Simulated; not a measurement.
# BCaIr4Li2, PBE: a self-consistent calculation at fixed positions

Program: an electronic-structure code (development build), plane waves with its own PAW datasets. The cell is a known structure type with other elements put in, at an estimated volume. It was generated, and needn't be a real material.

## Input

Lengths are in Å, energies in eV and positions fractional. Keys for the starting density, mixing and convergence are left out.

```yaml
crystal:
  lattice:
    - [-2.69165976, 2.69165976, 3.45910514]
    - [2.69165976, -2.69165976, 3.45910514]
    - [2.69165976, 2.69165976, -3.45910514]
  atoms:
    - { symbol: B, position: [0.0, 0.0, 0.0] }
    - { symbol: Ca, position: [0.5, 0.5, 0.0] }
    - { symbol: Ir, position: [0.331, 0.331, 0.378], spin: 1, spin_axis: [0.86379, 0.47442, -0.16969] }
    - { symbol: Ir, position: [0.669, 0.047, 0.0], spin: 1, spin_axis: [0.40037, 0.03715, 0.9156] }
    - { symbol: Ir, position: [0.953, 0.953, 0.622], spin: 1, spin_axis: [0.84056, -0.32501, 0.4334] }
    - { symbol: Ir, position: [0.047, 0.669, 0.0], spin: 1, spin_axis: [0.70588, 0.31916, 0.63236] }
    - { symbol: Li, position: [0.75, 0.25, 0.5] }
    - { symbol: Li, position: [0.25, 0.75, 0.5] }
kpoints:
  mp_grid: { grid: [4, 4, 5], shift: [0.5, 0.5, 0.5] }
magnetization:
  noncollinear: true
  spin_orbit: false
scf:
  occupations: { method: fermi_dirac }
hamiltonian:
  pseudopotentials: { kind: paw }
  xc: pbe
basis:
  ecutwfc: 420
```

## Result

- Free energy: -50111.4540 eV per cell, -6263.9317 eV per atom (its zero depends on the PAW datasets)
- Energy extrapolated to zero smearing: -50111.3728 eV per cell
- Valence electrons: 87
- k-points at the start of the run: 80
- Spin: spinor wavefunctions, with every site's spin moment under 0.01 μB

Electrons near each atom are the smooth valence density's integral over a sphere (radii in Å: B 1.15, Ca 1.40, Ir 1.40, Li 1.40). The spheres may overlap, only waves up to 11 Å⁻¹ are summed, and the values aren't ionic charges.

| Atom | Electrons |
|---|---|
| B 1 | 6.06 |
| Ca 2 | 9.24 |
| Ir 3 | 16.47 |
| Ir 4 | 16.47 |
| Ir 5 | 16.47 |
| Ir 6 | 16.47 |
| Li 7 | 5.39 |
| Li 8 | 5.39 |

Long-wave Fourier components of the smooth valence density, as its integral over the cell times exp(-iG·r), in electrons:

| h k l | d, Å | Re | Im |
|---|---|---|---|
| 0 1 0 | 4.249 | 6.94 | 0.00 |
| 0 1 -1 | 4.249 | 6.94 | 0.00 |
| 1 0 0 | 4.249 | 6.94 | 0.00 |
| 1 0 -1 | 4.249 | 6.94 | 0.00 |
| 0 0 1 | 3.807 | 11.1 | 0.00 |
| 1 -1 0 | 3.807 | 11.1 | 0.00 |
| 1 1 -1 | 3.459 | -5.60 | 0.00 |
| 1 -1 1 | 2.692 | -15.5 | 0.00 |
| 1 -1 -1 | 2.692 | -15.5 | 0.00 |
| 0 2 -1 | 2.560 | 8.53 | -28.1 |
| 1 1 0 | 2.560 | 8.53 | 28.1 |
| 1 1 -2 | 2.560 | 8.54 | 28.1 |
| 2 0 -1 | 2.560 | 8.53 | -28.1 |
| 1 -2 0 | 2.274 | -8.16 | 14.3 |

This state isn't known to be the ground state.
